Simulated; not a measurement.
# Ni2Sb2Bi, PBEsol +U with spin-orbit coupling: a self-consistent calculation at fixed positions

Program: an electronic-structure code (development build), plane waves with its own PAW datasets. The cell is a crystal's, with a point defect. It was generated, and needn't be a real material.

## Input

Lengths are in Å, energies in eV and positions fractional. Keys for the starting density, mixing and convergence are left out.

```yaml
crystal:
  lattice:
    - [2.217154, 4.064008, 0.133695]
    - [-2.251685, 4.083944, 0.09377]
    - [0.053008, 0.174359, 5.947974]
  atoms:
    - { symbol: Ni, position: [0.906679, 0.117666, 0.9618], spin: 2, spin_axis: [0.00891, 0.0293, 0.99953] }
    - { symbol: Ni, position: [0.989028, 0.051531, 0.506624], spin: 2, spin_axis: [0.00891, 0.0293, 0.99953] }
    - { symbol: Sb, position: [0.258921, 0.356177, 0.267961] }
    - { symbol: Sb, position: [0.623449, 0.693318, 0.744421] }
    - { symbol: Bi, position: [0.352993, 0.371617, 0.796783] }
kpoints:
  mp_grid: { grid: [5, 5, 3], shift: [0.0, 0.0, 0.0] }
magnetization:
  noncollinear: true
  spin_orbit: true
scf:
  occupations: { method: fermi_dirac }
hamiltonian:
  pseudopotentials: { kind: paw_fr }
  xc: pbesol
  hubbard:
    projectors: all-electron-ortho-atomic
    sites: [{ species: Ni, l: d, u_eff: 2.45 }]
basis:
  ecutwfc: 420
```

## Result

- Free energy: -36707.0977 eV per cell, -7341.4195 eV per atom (its zero depends on the PAW datasets)
- Energy extrapolated to zero smearing: -36707.0452 eV per cell
- Valence electrons: 81
- k-points at the start of the run: 75
- Spin: spinor wavefunctions, with every site's spin moment under 0.01 μB

Electrons near each atom are the smooth valence density's integral over a sphere (radii in Å: Ni 1.38, Sb 1.40, Bi 1.40). The spheres may overlap, only waves up to 11 Å⁻¹ are summed, and the values aren't ionic charges.

| Atom | Electrons |
|---|---|
| Ni 1 | 17.58 |
| Ni 2 | 17.34 |
| Sb 3 | 13.00 |
| Sb 4 | 13.40 |
| Bi 5 | 13.32 |

Eigenvalues of the Hubbard occupation matrices (spin and orbital together):

- Ni 1 3d: 0.87 0.87 0.90 0.90 0.91 0.91 0.93 0.93 0.94 0.94
- Ni 2 3d: 0.85 0.85 0.87 0.87 0.92 0.92 0.94 0.94 0.95 0.95

Long-wave Fourier components of the smooth valence density, as its integral over the cell times exp(-iG·r), in electrons:

| h k l | d, Å | Re | Im |
|---|---|---|---|
| 0 0 1 | 5.940 | 1.23 | 16.5 |
| 1 1 0 | 4.069 | 15.8 | 1.12 |
| 0 1 0 | 3.932 | 8.33 | -20.7 |
| 1 0 0 | 3.901 | 13.5 | -1.64 |
| 1 1 1 | 3.450 | 8.05 | 9.64 |
| 1 0 1 | 3.328 | -15.4 | -2.31 |
| 0 1 1 | 3.297 | -12.1 | -6.24 |
| 1 1 -1 | 3.271 | -6.91 | -2.21 |
| 0 1 -1 | 3.261 | 3.55 | -5.96 |
| 1 0 -1 | 3.198 | 7.35 | 13.1 |
| 0 0 2 | 2.970 | 1.73 | 10.9 |
| 1 1 2 | 2.467 | 27.4 | -4.78 |
| 1 0 2 | 2.414 | 31.0 | 14.6 |
| 0 1 2 | 2.383 | 36.8 | -8.61 |

This state isn't known to be the ground state.
